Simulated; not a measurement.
# F6Cr2K2, PBE: a self-consistent calculation at fixed positions

Program: an electronic-structure code (development build), plane waves with its own PAW datasets. The cell matches entry 4124106 of the Crystallography Open Database, at 1.012 times its volume per atom.

## Input

Lengths are in Å, energies in eV and positions fractional. Keys for the starting density, mixing and convergence are left out.

```yaml
crystal:
  lattice:
    - [-0.376698, 5.847287, 0.0]
    - [2.736961, 2.923643, 4.305539]
    - [2.736961, 2.923643, -4.305539]
  atoms:
    - { symbol: F, position: [0.963, 0.239, 0.239] }
    - { symbol: F, position: [0.037, 0.761, 0.761] }
    - { symbol: F, position: [0.5, 0.2305, 0.7695] }
    - { symbol: F, position: [0.5, 0.7695, 0.2305] }
    - { symbol: F, position: [0.442, 0.278, 0.278] }
    - { symbol: F, position: [0.558, 0.722, 0.722] }
    - { symbol: Cr, position: [0.5, 0.5, 0.5] }
    - { symbol: K, position: [0.0, 0.2516, 0.7484] }
    - { symbol: K, position: [0.0, 0.7484, 0.2516] }
    - { symbol: Cr, position: [0.5, 0.0, 0.0] }
kpoints:
  mp_grid: { grid: [4, 4, 4], shift: [0.5, 0.5, 0.5] }
magnetization:
  spin_polarized: false
scf:
  occupations: { method: fermi_dirac }
  lower_state_search: "off"
hamiltonian:
  pseudopotentials: { kind: paw }
  xc: pbe
basis:
  ecutwfc: 420
```

## Result

- Free energy: -14685.0292 eV per cell, -1468.5029 eV per atom (its zero depends on the PAW datasets)
- Energy extrapolated to zero smearing: -14684.7680 eV per cell
- Valence electrons: 88
- k-points at the start of the run: 20
- Spin: not polarised

Electrons near each atom are the smooth valence density's integral over a sphere (radii in Å: F 0.96, Cr 1.40, K 1.40). The spheres may overlap, only waves up to 11 Å⁻¹ are summed, and the values aren't ionic charges.

| Atom | Electrons |
|---|---|
| F 1 | 6.70 |
| F 2 | 6.70 |
| F 3 | 6.70 |
| F 4 | 6.70 |
| F 5 | 6.72 |
| F 6 | 6.72 |
| Cr 7 | 13.41 |
| K 8 | 7.82 |
| K 9 | 7.82 |
| Cr 10 | 13.46 |

Long-wave Fourier components of the smooth valence density, as its integral over the cell times exp(-iG·r), in electrons:

| h k l | d, Å | Re | Im |
|---|---|---|---|
| 1 0 1 | 4.837 | -0.29 | 0.00 |
| 1 1 0 | 4.837 | -0.29 | 0.00 |
| 0 0 1 | 4.832 | 0.08 | 0.00 |
| 0 1 0 | 4.832 | 0.08 | 0.00 |
| 0 1 -1 | 4.306 | 22.3 | 0.00 |
| 1 0 0 | 4.271 | -21.3 | 0.00 |
| 1 1 1 | 4.005 | -20.7 | 0.00 |
| 1 1 -1 | 3.032 | -17.8 | 0.00 |
| 1 -1 1 | 3.032 | -17.8 | 0.00 |
| 1 0 2 | 2.932 | -17.1 | 0.00 |
| 1 2 0 | 2.932 | -17.1 | 0.00 |
| 2 1 1 | 2.924 | 20.1 | 0.00 |
| 0 1 1 | 2.919 | 18.2 | 0.00 |
| 1 2 -1 | 2.577 | 5.00 | 0.00 |

This state isn't known to be the ground state.
